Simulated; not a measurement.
# Sb2Cl10, a composed functional: a self-consistent calculation at fixed positions

Program: an electronic-structure code (development build), plane waves with its own PAW datasets. The cell is a slab in vacuum. It was generated, and needn't be a real material.

## Input

Lengths are in Å, energies in eV and positions fractional. Keys for the starting density, mixing and convergence are left out.

```yaml
crystal:
  lattice:
    - [7.655544, 0.0, 0.0]
    - [0.019669, 7.16393, 0.0]
    - [0.0, 0.0, 15.72683]
  atoms:
    - { symbol: Sb, position: [0.745332, 0.773655, 0.328541] }
    - { symbol: Sb, position: [0.260015, 0.740995, 0.063681] }
    - { symbol: Cl, position: [0.752944, 0.248478, 0.07128] }
    - { symbol: Cl, position: [0.228135, 0.487434, 0.134382] }
    - { symbol: Cl, position: [0.770253, 0.480278, 0.269213] }
    - { symbol: Cl, position: [0.266324, 0.253863, 0.326953] }
    - { symbol: Cl, position: [0.76128, 0.007631, 0.255206] }
    - { symbol: Cl, position: [0.255333, 0.006464, 0.13612] }
    - { symbol: Cl, position: [0.467296, 0.775282, 0.324662] }
    - { symbol: Cl, position: [0.971233, 0.723796, 0.063958] }
    - { symbol: Cl, position: [0.064913, 0.75395, 0.32996] }
    - { symbol: Cl, position: [0.532167, 0.773767, 0.051299] }
kpoints:
  mp_grid: { grid: [3, 3, 1], shift: [0.0, 0.5, 0.0] }
magnetization:
  spin_polarized: false
scf:
  occupations: { method: gaussian, width: 0.0127 }
  lower_state_search: "off"
hamiltonian:
  pseudopotentials: { kind: paw }
  xc: { exchange: r2scan, correlation: pbesol }
basis:
  ecutwfc: 500
```

## Result

- Free energy: -23882.9566 eV per cell, -1990.2464 eV per atom (its zero depends on the PAW datasets)
- Energy extrapolated to zero smearing: -23882.9551 eV per cell
- Valence electrons: 100
- k-points at the start of the run: 5
- Spin: not polarised

Electrons near each atom are the smooth valence density's integral over a sphere (radii in Å: Sb 1.40, Cl 1.28). The spheres may overlap, only waves up to 11 Å⁻¹ are summed, and the values aren't ionic charges.

| Atom | Electrons |
|---|---|
| Sb 1 | 13.62 |
| Sb 2 | 13.70 |
| Cl 3 | 6.04 |
| Cl 4 | 6.35 |
| Cl 5 | 6.23 |
| Cl 6 | 6.01 |
| Cl 7 | 6.46 |
| Cl 8 | 6.30 |
| Cl 9 | 6.36 |
| Cl 10 | 6.30 |
| Cl 11 | 6.17 |
| Cl 12 | 6.37 |

Long-wave Fourier components of the smooth valence density, as the integral over the cell of the density times exp(-iG·r), in electrons:

| h k l | d, Å | Re | Im |
|---|---|---|---|
| 0 0 1 | 15.727 | 23.8 | -68.4 |
| 0 0 2 | 7.863 | -9.53 | -6.70 |
| 1 0 0 | 7.655 | -0.08 | -1.34 |
| 0 1 0 | 7.164 | 2.12 | 35.7 |
| 1 0 1 | 6.883 | 4.00 | -14.8 |
| 1 0 -1 | 6.883 | -3.99 | -13.6 |
| 0 1 1 | 6.519 | 19.7 | 5.88 |
| 0 1 -1 | 6.519 | -22.6 | 10.3 |
| 1 0 2 | 5.485 | -19.3 | -15.8 |
| 1 0 -2 | 5.485 | 17.1 | -12.9 |
| 0 1 2 | 5.296 | -5.54 | 6.02 |
| 0 1 -2 | 5.296 | 1.21 | 2.45 |
| 0 0 3 | 5.242 | 32.8 | -19.1 |
| 1 1 0 | 5.238 | -1.98 | 1.43 |

This state isn't known to be the ground state.
